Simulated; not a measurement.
# Mg2, PBE: a self-consistent calculation at fixed positions

Program: an electronic-structure code (development build), plane waves with its own PAW datasets. The system is an isolated atom, molecule or cluster in a periodic box.

## Input

Lengths are in Å, energies in eV and positions fractional. Keys for the starting density, mixing and convergence are left out.

```yaml
crystal:
  lattice:
    - [9.421485, 0.0, 0.0]
    - [0.0, 11.478078, 0.0]
    - [0.0, 0.0, 11.07497]
  atoms:
    - { symbol: Mg, position: [0.393496, 0.98812, 0.671814] }
    - { symbol: Mg, position: [0.277409, 0.146743, 0.566653] }
kpoints:
  mp_grid: { grid: [1, 1, 1], shift: [0.0, 0.0, 0.0] }
magnetization:
  spin_polarized: false
scf:
  occupations: { method: fermi_dirac }
  lower_state_search: "off"
hamiltonian:
  pseudopotentials: { kind: paw }
  xc: pbe
basis:
  ecutwfc: 420
```

## Result

- Free energy: -3843.7302 eV per cell, -1921.8651 eV per atom (its zero depends on the PAW datasets)
- Energy extrapolated to zero smearing: -3843.7246 eV per cell
- Valence electrons: 20
- k-points at the start of the run: 1
- Spin: not polarised

Electrons near each atom are the smooth valence density's integral over a sphere (radii in Å: Mg 1.40). The spheres may overlap, only waves up to 11 Å⁻¹ are summed, and the values aren't ionic charges.

| Atom | Electrons |
|---|---|
| Mg 1 | 8.86 |
| Mg 2 | 8.86 |

Long-wave Fourier components of the smooth valence density, as its integral over the cell times exp(-iG·r), in electrons:

| h k l | d, Å | Re | Im |
|---|---|---|---|
| 0 1 0 | 11.478 | 15.3 | -6.92 |
| 0 0 1 | 11.075 | -13.3 | 12.4 |
| 1 0 0 | 9.421 | -9.04 | -15.2 |
| 0 1 1 | 7.970 | -7.12 | 16.9 |
| 0 1 -1 | 7.970 | -11.7 | -3.95 |
| 1 1 0 | 7.282 | -14.9 | -10.4 |
| 1 -1 0 | 7.282 | -1.33 | -11.7 |
| 1 0 1 | 7.176 | 13.4 | 3.92 |
| 1 0 -1 | 7.176 | -3.86 | 17.9 |
| 1 1 1 | 6.085 | 17.3 | -2.42 |
| 1 1 -1 | 6.085 | 3.34 | 15.5 |
| 1 -1 1 | 6.085 | 4.80 | 4.11 |
| 1 -1 -1 | 6.085 | -9.09 | 12.3 |
| 0 2 0 | 5.739 | 6.22 | -7.04 |

This state isn't known to be the ground state.
